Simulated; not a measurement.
# Na2Au2O4, r2SCAN: a self-consistent calculation at fixed positions

Program: an electronic-structure code (development build), plane waves with its own PAW datasets. The cell matches entry 8101055 of the Crystallography Open Database, at 1.044 times its volume per atom.

## Input

Lengths are in Å, energies in eV and positions fractional. Keys for the starting density, mixing and convergence are left out.

```yaml
crystal:
  lattice:
    - [3.952507, 0.0, 0.0]
    - [1.976254, -5.769569, 0.0]
    - [0.0, 0.0, -5.768047]
  atoms:
    - { symbol: Na, position: [0.312, 0.376, 0.75] }
    - { symbol: Na, position: [0.688, 0.624, 0.25] }
    - { symbol: Au, position: [0.984, 0.032, 0.75] }
    - { symbol: Au, position: [0.016, 0.968, 0.25] }
    - { symbol: O, position: [0.118, 0.764, 0.0] }
    - { symbol: O, position: [0.882, 0.236, 0.5] }
    - { symbol: O, position: [0.882, 0.236, 0.0] }
    - { symbol: O, position: [0.118, 0.764, 0.5] }
kpoints:
  mp_grid: { grid: [5, 3, 3], shift: [0.0, 0.5, 0.5] }
magnetization:
  spin_polarized: false
scf:
  occupations: { method: gaussian, width: 0.0504 }
  lower_state_search: "off"
hamiltonian:
  pseudopotentials: { kind: paw }
  xc: r2scan
basis:
  ecutwfc: 500
```

## Result

- Free energy: -31573.0431 eV per cell, -3946.6304 eV per atom (its zero depends on the PAW datasets)
- Energy extrapolated to zero smearing: -31573.0431 eV per cell
- Valence electrons: 80
- k-points at the start of the run: 16
- Spin: not polarised

Electrons near each atom are the smooth valence density's integral over a sphere (radii in Å: Na 1.40, Au 1.40, O 0.95). The spheres may overlap, only waves up to 11 Å⁻¹ are summed, and the values aren't ionic charges.

| Atom | Electrons |
|---|---|
| Na 1 | 8.26 |
| Na 2 | 8.26 |
| Au 3 | 18.52 |
| Au 4 | 18.52 |
| O 5 | 5.71 |
| O 6 | 5.71 |
| O 7 | 5.71 |
| O 8 | 5.71 |

Long-wave Fourier components of the smooth valence density, as the integral over the cell of the density times exp(-iG·r), in electrons:

| h k l | d, Å | Re | Im |
|---|---|---|---|
| 0 1 0 | 5.770 | 22.5 | 0.00 |
| 0 1 1 | 4.079 | 16.1 | 0.00 |
| 0 1 -1 | 4.079 | -16.1 | 0.00 |
| 1 0 0 | 3.739 | 36.2 | 0.00 |
| 1 1 0 | 3.739 | 36.2 | 0.00 |
| 1 0 1 | 3.138 | 10.1 | 0.00 |
| 1 0 -1 | 3.138 | -10.1 | 0.00 |
| 1 1 1 | 3.138 | -10.1 | 0.00 |
| 1 1 -1 | 3.138 | 10.1 | 0.00 |
| 0 2 0 | 2.885 | 3.47 | 0.00 |
| 0 0 2 | 2.884 | -18.0 | 0.00 |
| 1 2 0 | 2.757 | 21.9 | 0.00 |
| 1 -1 0 | 2.757 | 21.9 | 0.00 |
| 0 2 1 | 2.580 | -4.55 | 0.00 |

This state isn't known to be the ground state.
